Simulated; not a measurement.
# Nb6Pb2, PBE: a self-consistent calculation at fixed positions

Program: an electronic-structure code (development build), plane waves with its own PAW datasets. The cell matches entry 1522362 of the Crystallography Open Database, at 1.049 times its volume per atom.

## Input

Lengths are in Å, energies in eV and positions fractional. Keys for the starting density, mixing and convergence are left out.

```yaml
crystal:
  lattice:
    - [5.404908, 0.0, 0.0]
    - [0.0, 5.404908, 0.0]
    - [0.0, 0.0, 5.404908]
  atoms:
    - { symbol: Nb, position: [0.25, 0.0, 0.5] }
    - { symbol: Nb, position: [0.5, 0.75, 0.0] }
    - { symbol: Nb, position: [0.75, 0.0, 0.5] }
    - { symbol: Nb, position: [0.5, 0.25, 0.0] }
    - { symbol: Nb, position: [0.0, 0.5, 0.75] }
    - { symbol: Nb, position: [0.0, 0.5, 0.25] }
    - { symbol: Pb, position: [0.0, 0.0, 0.0] }
    - { symbol: Pb, position: [0.5, 0.5, 0.5] }
kpoints:
  mp_grid: { grid: [4, 4, 4], shift: [0.0, 0.0, 0.0] }
magnetization:
  spin_polarized: false
scf:
  occupations: { method: fermi_dirac, width: 0.0194 }
  lower_state_search: "off"
hamiltonian:
  pseudopotentials: { kind: paw }
  xc: pbe
basis:
  ecutwfc: 420
```

## Result

- Free energy: -51125.6188 eV per cell, -6390.7023 eV per atom (its zero depends on the PAW datasets)
- Energy extrapolated to zero smearing: -51125.6120 eV per cell
- Valence electrons: 106
- k-points at the start of the run: 10
- Spin: not polarised

Electrons near each atom are the smooth valence density's integral over a sphere (radii in Å: Nb 1.40, Pb 1.40). The spheres may overlap, only waves up to 11 Å⁻¹ are summed, and the values aren't ionic charges.

| Atom | Electrons |
|---|---|
| Nb 1 | 11.34 |
| Nb 2 | 11.34 |
| Nb 3 | 11.34 |
| Nb 4 | 11.34 |
| Nb 5 | 11.34 |
| Nb 6 | 11.34 |
| Pb 7 | 12.34 |
| Pb 8 | 12.34 |

Long-wave Fourier components of the smooth valence density, as its integral over the cell times exp(-iG·r), in electrons:

| h k l | d, Å | Re | Im |
|---|---|---|---|
| 0 1 1 | 3.822 | 1.46 | 0.00 |
| 0 1 -1 | 3.822 | 1.46 | 0.00 |
| 1 0 1 | 3.822 | 1.46 | 0.00 |
| 1 0 -1 | 3.822 | 1.46 | 0.00 |
| 1 1 0 | 3.822 | 1.46 | 0.00 |
| 1 -1 0 | 3.822 | 1.46 | 0.00 |
| 0 0 2 | 2.703 | 25.3 | 0.00 |
| 0 2 0 | 2.703 | 25.3 | 0.00 |
| 2 0 0 | 2.703 | 25.3 | 0.00 |
| 0 1 2 | 2.417 | 20.2 | 0.00 |
| 0 1 -2 | 2.417 | 20.2 | 0.00 |
| 0 2 1 | 2.417 | -20.2 | 0.00 |
| 0 2 -1 | 2.417 | -20.2 | 0.00 |
| 1 0 2 | 2.417 | -20.2 | 0.00 |

This state isn't known to be the ground state.
